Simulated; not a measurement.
# Cd2Ho4Se8, a composed functional: a self-consistent calculation at fixed positions

Program: an electronic-structure code (development build), plane waves with its own PAW datasets. The cell is a known structure type with other elements put in, at an estimated volume. It was generated, and needn't be a real material.

## Input

Lengths are in Å, energies in eV and positions fractional. Keys for the starting density, mixing and convergence are left out.

```yaml
crystal:
  lattice:
    - [0.0, 5.763159, 5.763159]
    - [5.763159, 0.0, 5.763159]
    - [5.763159, 5.763159, 0.0]
  atoms:
    - { symbol: Cd, position: [0.0, 0.0, 0.0] }
    - { symbol: Cd, position: [0.25, 0.25, 0.25] }
    - { symbol: Ho, position: [0.625, 0.625, 0.625] }
    - { symbol: Ho, position: [0.125, 0.625, 0.625] }
    - { symbol: Ho, position: [0.625, 0.625, 0.125] }
    - { symbol: Ho, position: [0.625, 0.125, 0.625] }
    - { symbol: Se, position: [0.378, 0.378, 0.378] }
    - { symbol: Se, position: [0.384, 0.872, 0.872] }
    - { symbol: Se, position: [0.378, 0.378, 0.866] }
    - { symbol: Se, position: [0.872, 0.384, 0.872] }
    - { symbol: Se, position: [0.866, 0.378, 0.378] }
    - { symbol: Se, position: [0.872, 0.872, 0.872] }
    - { symbol: Se, position: [0.378, 0.866, 0.378] }
    - { symbol: Se, position: [0.872, 0.872, 0.384] }
kpoints:
  mp_grid: { grid: [3, 3, 3], shift: [0.0, 0.0, 0.0] }
magnetization:
  spin_polarized: false
scf:
  occupations: { method: fermi_dirac }
  lower_state_search: "off"
hamiltonian:
  pseudopotentials: { kind: paw }
  xc: { exchange: { rpw86: 0.41, b88: 0.59 }, correlation: pbesol }
basis:
  ecutwfc: 420
```

## Result

- Free energy: -106077.5471 eV per cell, -7576.9676 eV per atom (its zero depends on the PAW datasets)
- Energy extrapolated to zero smearing: -106076.2085 eV per cell
- Valence electrons: 252
- k-points at the start of the run: 4
- Spin: not polarised

Electrons near each atom are the smooth valence density's integral over a sphere (radii in Å: Cd 1.40, Ho 1.40, Se 1.40). The spheres may overlap, only waves up to 11 Å⁻¹ are summed, and the values aren't ionic charges.

| Atom | Electrons |
|---|---|
| Cd 1 | 18.82 |
| Cd 2 | 18.82 |
| Ho 3 | 18.89 |
| Ho 4 | 18.89 |
| Ho 5 | 18.89 |
| Ho 6 | 18.89 |
| Se 7 | 15.12 |
| Se 8 | 15.12 |
| Se 9 | 15.12 |
| Se 10 | 15.12 |
| Se 11 | 15.12 |
| Se 12 | 15.12 |
| Se 13 | 15.12 |
| Se 14 | 15.12 |

Long-wave Fourier components of the smooth valence density, as its integral over the cell times exp(-iG·r), in electrons:

| h k l | d, Å | Re | Im |
|---|---|---|---|
| 0 1 0 | 6.655 | -10.7 | 10.7 |
| 1 0 0 | 6.655 | -10.7 | 10.7 |
| 1 1 1 | 6.655 | -10.7 | -10.7 |
| 0 0 1 | 6.655 | -10.7 | 10.7 |
| 0 1 -1 | 4.075 | 31.6 | 0.00 |
| 1 0 -1 | 4.075 | 31.6 | 0.00 |
| 1 1 2 | 4.075 | 31.6 | 0.00 |
| 1 2 1 | 4.075 | 31.6 | 0.00 |
| 1 -1 0 | 4.075 | 31.6 | 0.00 |
| 2 1 1 | 4.075 | 31.6 | 0.00 |
| 0 1 2 | 3.475 | 34.9 | 34.9 |
| 0 2 1 | 3.475 | 34.9 | 34.9 |
| 1 0 2 | 3.475 | 34.9 | 34.9 |
| 1 2 2 | 3.475 | 34.9 | -34.9 |

This state isn't known to be the ground state.
